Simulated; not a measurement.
# RuZr, r2SCAN: a self-consistent calculation at fixed positions

Program: an electronic-structure code (development build), plane waves with its own PAW datasets. The cell is a known structure type with other elements put in, at an estimated volume. It was generated, and needn't be a real material.

## Input

Lengths are in Å, energies in eV and positions fractional. Keys for the starting density, mixing and convergence are left out.

```yaml
crystal:
  lattice:
    - [3.12388, 0.0, 0.0]
    - [0.0, 3.12388, 0.0]
    - [0.0, 0.0, 3.12388]
  atoms:
    - { symbol: Ru, position: [0.5, 0.5, 0.5] }
    - { symbol: Zr, position: [0.0, 0.0, 0.0] }
kpoints:
  mp_grid: { grid: [6, 6, 6], shift: [0.0, 0.0, 0.0] }
magnetization:
  spin_polarized: false
scf:
  occupations: { method: fermi_dirac }
  lower_state_search: "off"
hamiltonian:
  pseudopotentials: { kind: paw }
  xc: r2scan
basis:
  ecutwfc: 500
```

## Result

- Free energy: -10086.7739 eV per cell, -5043.3869 eV per atom (its zero depends on the PAW datasets)
- Energy extrapolated to zero smearing: -10086.7615 eV per cell
- Valence electrons: 28
- k-points at the start of the run: 20
- Spin: not polarised

Electrons near each atom are the smooth valence density's integral over a sphere (radii in Å: Ru 1.40, Zr 1.40). The spheres may overlap, only waves up to 11 Å⁻¹ are summed, and the values aren't ionic charges.

| Atom | Electrons |
|---|---|
| Ru 1 | 15.57 |
| Zr 2 | 10.50 |

Long-wave Fourier components of the smooth valence density, as its integral over the cell times exp(-iG·r), in electrons:

| h k l | d, Å | Re | Im |
|---|---|---|---|
| 0 0 1 | 3.124 | -3.83 | 0.00 |
| 0 1 0 | 3.124 | -3.83 | 0.00 |
| 1 0 0 | 3.124 | -3.83 | 0.00 |
| 0 1 1 | 2.209 | 10.5 | 0.00 |
| 0 1 -1 | 2.209 | 10.5 | 0.00 |
| 1 0 1 | 2.209 | 10.5 | 0.00 |
| 1 0 -1 | 2.209 | 10.5 | 0.00 |
| 1 1 0 | 2.209 | 10.5 | 0.00 |
| 1 -1 0 | 2.209 | 10.5 | 0.00 |
| 1 1 1 | 1.804 | -2.20 | 0.00 |
| 1 1 -1 | 1.804 | -2.20 | 0.00 |
| 1 -1 1 | 1.804 | -2.20 | 0.00 |
| 1 -1 -1 | 1.804 | -2.20 | 0.00 |
| 0 0 2 | 1.562 | 5.01 | 0.00 |

This state isn't known to be the ground state.
